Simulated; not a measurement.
# B2Na6Se6, a composed functional: a self-consistent calculation at fixed positions

Program: an electronic-structure code (development build), plane waves with its own PAW datasets. The cell is a known structure type with other elements put in, at an estimated volume. It was generated, and needn't be a real material.

## Input

Lengths are in Å, energies in eV and positions fractional. Keys for the starting density, mixing and convergence are left out.

```yaml
crystal:
  lattice:
    - [0.0, 6.982595, 0.0]
    - [6.209836, -3.491297, 0.0]
    - [-2.050372, 3.491297, -7.763862]
  atoms:
    - { symbol: B, position: [0.9217, 0.75, 0.75] }
    - { symbol: B, position: [0.0783, 0.25, 0.25] }
    - { symbol: Na, position: [0.61623, 0.30978, 0.5043] }
    - { symbol: Na, position: [0.81075, 0.19022, 0.9957] }
    - { symbol: Na, position: [0.38377, 0.69022, 0.4957] }
    - { symbol: Na, position: [0.18925, 0.80978, 0.0043] }
    - { symbol: Se, position: [0.64347, 0.75, 0.75] }
    - { symbol: Se, position: [0.35653, 0.25, 0.25] }
    - { symbol: Na, position: [0.5, 0.5, 0.0] }
    - { symbol: Na, position: [0.0, 0.0, 0.5] }
    - { symbol: Se, position: [0.1934, 0.01779, 0.74679] }
    - { symbol: Se, position: [0.9224, 0.48221, 0.75321] }
    - { symbol: Se, position: [0.8066, 0.98221, 0.25321] }
    - { symbol: Se, position: [0.0776, 0.51779, 0.24679] }
kpoints:
  mp_grid: { grid: [3, 3, 3], shift: [0.0, 0.0, 0.5] }
magnetization:
  spin_polarized: false
scf:
  occupations: { method: fermi_dirac }
  lower_state_search: "off"
hamiltonian:
  pseudopotentials: { kind: paw }
  xc: { exchange: r2scan, correlation: pbe }
basis:
  ecutwfc: 500
```

## Result

- Free energy: -42124.8541 eV per cell, -3008.9181 eV per atom (its zero depends on the PAW datasets)
- Energy extrapolated to zero smearing: -42124.8541 eV per cell
- Valence electrons: 156
- k-points at the start of the run: 10
- Spin: not polarised

Electrons near each atom are the smooth valence density's integral over a sphere (radii in Å: B 1.15, Na 1.40, Se 1.40). The spheres may overlap, only waves up to 11 Å⁻¹ are summed, and the values aren't ionic charges.

| Atom | Electrons |
|---|---|
| B 1 | 3.09 |
| B 2 | 3.09 |
| Na 3 | 8.21 |
| Na 4 | 8.21 |
| Na 5 | 8.21 |
| Na 6 | 8.21 |
| Se 7 | 15.29 |
| Se 8 | 15.29 |
| Na 9 | 8.23 |
| Na 10 | 8.23 |
| Se 11 | 15.28 |
| Se 12 | 15.28 |
| Se 13 | 15.28 |
| Se 14 | 15.28 |

Long-wave Fourier components of the smooth valence density, as its integral over the cell times exp(-iG·r), in electrons:

| h k l | d, Å | Re | Im |
|---|---|---|---|
| 1 0 0 | 5.887 | 15.8 | 0.00 |
| 1 -1 1 | 5.887 | 15.8 | 0.00 |
| 0 1 -1 | 5.474 | 20.4 | 0.00 |
| 1 0 1 | 5.397 | -9.55 | 0.00 |
| 1 -1 0 | 5.397 | 9.55 | 0.00 |
| 0 1 1 | 4.253 | -28.5 | 0.00 |
| 1 0 -1 | 4.205 | 12.6 | 0.00 |
| 1 -1 2 | 4.205 | -12.6 | 0.00 |
| 0 0 2 | 3.882 | -35.8 | 0.00 |
| 1 0 2 | 3.701 | -24.9 | 0.00 |
| 1 -1 -1 | 3.701 | -24.9 | 0.00 |
| 1 -2 1 | 3.561 | -6.32 | 0.00 |
| 1 1 0 | 3.561 | 6.32 | 0.00 |
| 2 -1 1 | 3.491 | -7.27 | 0.00 |

This state isn't known to be the ground state.
